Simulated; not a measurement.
# N6Mg6B2, a composed functional: a self-consistent calculation at fixed positions

Program: an electronic-structure code (development build), plane waves with its own PAW datasets. The cell is a known structure type with other elements put in, at an estimated volume, with no exact symmetry. It was generated, and needn't be a real material.

## Input

Lengths are in Å, energies in eV and positions fractional. Keys for the starting density, mixing and convergence are left out.

```yaml
crystal:
  lattice:
    - [1.77734975, 3.08445204, 0.00120041]
    - [-1.78423599, 3.08843293, -0.00315611]
    - [0.01971008, -0.00510778, 16.09485223]
  atoms:
    - { symbol: "N", position: [0.338847, 0.336654, 0.252708] }
    - { symbol: "N", position: [0.664856, 0.676251, 0.750413] }
    - { symbol: "N", position: [0.010055, 0.989889, 0.085787] }
    - { symbol: "N", position: [0.003369, 0.013534, 0.584198] }
    - { symbol: "N", position: [0.000384, 0.029091, 0.418854] }
    - { symbol: "N", position: [0.006423, 0.00856, 0.918211] }
    - { symbol: Mg, position: [0.323404, 0.355741, 0.12185] }
    - { symbol: Mg, position: [0.678667, 0.647028, 0.625753] }
    - { symbol: Mg, position: [0.33882, 0.322998, 0.3747] }
    - { symbol: Mg, position: [0.664813, 0.675579, 0.878987] }
    - { symbol: Mg, position: [0.028914, 0.000405, 0.251277] }
    - { symbol: Mg, position: [0.991538, 0.995223, 0.747721] }
    - { symbol: B, position: [0.014231, 0.999109, 0.996826] }
    - { symbol: B, position: [0.99545, 0.003286, 0.501724] }
kpoints:
  mp_grid: { grid: [6, 6, 2], shift: [0.0, 0.0, 0.0] }
magnetization:
  spin_polarized: false
scf:
  occupations: { method: fermi_dirac }
  lower_state_search: "off"
hamiltonian:
  pseudopotentials: { kind: paw }
  xc: { exchange: rpbe, correlation: pbe }
basis:
  ecutwfc: 420
```

## Result

- Free energy: -14198.0181 eV per cell, -1014.1442 eV per atom (its zero depends on the PAW datasets)
- Energy extrapolated to zero smearing: -14198.0180 eV per cell
- Valence electrons: 96
- k-points at the start of the run: 40
- Spin: not polarised

Electrons near each atom are the smooth valence density's integral over a sphere (radii in Å: N 1.02, Mg 1.40, B 1.15). The spheres may overlap, only waves up to 11 Å⁻¹ are summed, and the values aren't ionic charges.

| Atom | Electrons |
|---|---|
| N 1 | 4.97 |
| N 2 | 4.96 |
| N 3 | 5.08 |
| N 4 | 5.20 |
| N 5 | 5.18 |
| N 6 | 5.28 |
| Mg 7 | 9.41 |
| Mg 8 | 9.46 |
| Mg 9 | 9.49 |
| Mg 10 | 9.37 |
| Mg 11 | 9.53 |
| Mg 12 | 9.52 |
| B 13 | 4.40 |
| B 14 | 4.45 |

Long-wave Fourier components of the smooth valence density, as its integral over the cell times exp(-iG·r), in electrons:

| h k l | d, Å | Re | Im |
|---|---|---|---|
| 0 0 1 | 16.095 | 0.01 | 0.02 |
| 0 0 2 | 8.047 | -12.9 | -0.12 |
| 0 0 3 | 5.365 | 1.55 | 0.19 |
| 0 0 4 | 4.024 | -11.9 | 0.51 |
| 0 0 5 | 3.219 | -2.47 | 0.37 |
| 0 1 0 | 3.088 | 12.7 | -0.58 |
| 1 1 0 | 3.086 | 13.6 | -1.89 |
| 1 0 0 | 3.082 | 13.8 | -1.29 |
| 0 1 -1 | 3.034 | 23.1 | 1.71 |
| 1 1 -1 | 3.032 | -22.1 | 1.27 |
| 0 1 1 | 3.031 | -23.8 | 2.41 |
| 1 1 1 | 3.031 | 21.8 | 0.57 |
| 1 0 1 | 3.028 | -25.7 | -0.35 |
| 1 0 -1 | 3.026 | 25.2 | -1.15 |

This state isn't known to be the ground state.
